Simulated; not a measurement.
# S4Gd2Au2, r2SCAN: a self-consistent calculation at fixed positions

Program: an electronic-structure code (development build), plane waves with its own PAW datasets. The cell is a known structure type with other elements put in, at an estimated volume. It was generated, and needn't be a real material.

## Input

Lengths are in Å, energies in eV and positions fractional. Keys for the starting density, mixing and convergence are left out.

```yaml
crystal:
  lattice:
    - [0.0, 7.602536, 0.0]
    - [7.602536, 0.0, 0.0]
    - [3.801268, 3.801268, -5.908338]
  atoms:
    - { symbol: S, position: [0.77, 0.77, 0.46] }
    - { symbol: S, position: [0.52, 0.02, 0.96] }
    - { symbol: Gd, position: [0.0, 0.0, 0.0] }
    - { symbol: Gd, position: [0.75, 0.25, 0.5] }
    - { symbol: Au, position: [0.54, 0.54, 0.92] }
    - { symbol: Au, position: [0.29, 0.79, 0.42] }
    - { symbol: S, position: [0.23, 0.23, 0.54] }
    - { symbol: S, position: [0.98, 0.48, 0.04] }
kpoints:
  mp_grid: { grid: [3, 3, 3], shift: [0.0, 0.0, 0.5] }
magnetization:
  spin_polarized: false
scf:
  occupations: { method: fermi_dirac }
  lower_state_search: standard
hamiltonian:
  pseudopotentials: { kind: paw }
  xc: r2scan
basis:
  ecutwfc: 500
```

## Result

- Free energy: -48627.1136 eV per cell, -6078.3892 eV per atom (its zero depends on the PAW datasets)
- Energy extrapolated to zero smearing: -48626.8896 eV per cell
- Valence electrons: 98
- k-points at the start of the run: 6
- Spin: not polarised

Electrons near each atom are the smooth valence density's integral over a sphere (radii in Å: S 1.32, Gd 1.40, Au 1.40). The spheres may overlap, only waves up to 11 Å⁻¹ are summed, and the values aren't ionic charges.

| Atom | Electrons |
|---|---|
| S 1 | 5.11 |
| S 2 | 5.11 |
| Gd 3 | 15.62 |
| Gd 4 | 15.62 |
| Au 5 | 17.48 |
| Au 6 | 17.48 |
| S 7 | 5.08 |
| S 8 | 5.08 |

Long-wave Fourier components of the smooth valence density, as its integral over the cell times exp(-iG·r), in electrons:

| h k l | d, Å | Re | Im |
|---|---|---|---|
| 0 1 0 | 6.394 | 4.33 | 4.01 |
| 0 1 1 | 6.394 | 4.33 | -4.01 |
| 1 0 0 | 6.394 | -4.01 | 4.33 |
| 1 0 1 | 6.394 | -4.01 | -4.33 |
| 1 1 0 | 3.976 | 35.3 | -13.8 |
| 1 1 2 | 3.976 | 35.3 | 13.8 |
| 1 -1 1 | 3.976 | 35.3 | 13.8 |
| 1 -1 -1 | 3.976 | 35.3 | -13.8 |
| 0 2 1 | 3.801 | 67.1 | 0.00 |
| 2 0 1 | 3.801 | 67.1 | 0.00 |
| 0 1 2 | 3.497 | -9.68 | -8.48 |
| 0 1 -1 | 3.497 | -9.68 | 8.48 |
| 1 0 2 | 3.497 | 8.48 | -9.68 |
| 1 0 -1 | 3.497 | 8.48 | 9.68 |

This state isn't known to be the ground state.
